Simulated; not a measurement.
# Au6Cs2Te, PBE: a self-consistent calculation at fixed positions

Program: an electronic-structure code (development build), plane waves with its own PAW datasets. The cell is a known structure type with other elements put in, then strained and with its atoms displaced. It was generated, and needn't be a real material.

## Input

Lengths are in Å, energies in eV and positions fractional. Keys for the starting density, mixing and convergence are left out.

```yaml
crystal:
  lattice:
    - [-0.011154, 5.147686, 5.020936]
    - [5.009412, 0.090548, 4.919234]
    - [4.991011, 5.027583, 0.108949]
  atoms:
    - { symbol: Au, position: [0.752559, 0.229328, 0.254311] }
    - { symbol: Au, position: [0.252561, 0.761308, 0.232403] }
    - { symbol: Au, position: [0.243996, 0.750651, 0.757312] }
    - { symbol: Au, position: [0.776705, 0.230752, 0.759933] }
    - { symbol: Au, position: [0.233712, 0.239881, 0.781322] }
    - { symbol: Au, position: [0.737933, 0.755202, 0.265585] }
    - { symbol: Cs, position: [0.254203, 0.255857, 0.246725] }
    - { symbol: Cs, position: [0.766261, 0.72854, 0.74902] }
    - { symbol: Te, position: [0.007903, 0.015508, 0.978923] }
kpoints:
  mp_grid: { grid: [3, 3, 3], shift: [0.5, 0.0, 0.0] }
magnetization:
  spin_polarized: false
scf:
  occupations: { method: fermi_dirac }
  lower_state_search: "off"
hamiltonian:
  pseudopotentials: { kind: paw }
  xc: pbe
basis:
  ecutwfc: 420
```

## Result

- Free energy: -97212.2804 eV per cell, -10801.3645 eV per atom (its zero depends on the PAW datasets)
- Energy extrapolated to zero smearing: -97212.2153 eV per cell
- Valence electrons: 148
- k-points at the start of the run: 14
- Spin: not polarised

Electrons near each atom are the smooth valence density's integral over a sphere (radii in Å: Au 1.40, Cs 1.40, Te 1.40). The spheres may overlap, only waves up to 11 Å⁻¹ are summed, and the values aren't ionic charges.

| Atom | Electrons |
|---|---|
| Au 1 | 17.86 |
| Au 2 | 17.84 |
| Au 3 | 17.87 |
| Au 4 | 18.01 |
| Au 5 | 18.05 |
| Au 6 | 17.77 |
| Cs 7 | 6.72 |
| Cs 8 | 6.72 |
| Te 9 | 15.08 |

Long-wave Fourier components of the smooth valence density, as its integral over the cell times exp(-iG·r), in electrons:

| h k l | d, Å | Re | Im |
|---|---|---|---|
| 1 0 0 | 5.848 | 17.8 | -0.85 |
| 1 1 1 | 5.831 | 18.2 | -0.24 |
| 0 1 0 | 5.690 | 19.1 | -1.02 |
| 0 0 1 | 5.662 | 18.1 | 1.47 |
| 1 0 1 | 5.039 | 33.2 | 1.14 |
| 0 1 1 | 5.006 | 32.5 | -3.72 |
| 1 1 0 | 4.912 | 32.5 | -4.77 |
| 2 1 1 | 3.594 | -7.64 | 2.39 |
| 1 -1 0 | 3.562 | -7.64 | 6.05 |
| 1 1 2 | 3.541 | -8.36 | -3.19 |
| 1 2 1 | 3.509 | -7.94 | -3.22 |
| 1 0 -1 | 3.503 | -7.70 | -13.0 |
| 0 1 -1 | 3.445 | -7.74 | -3.79 |
| 2 0 1 | 3.070 | 3.85 | 1.30 |

This state isn't known to be the ground state.
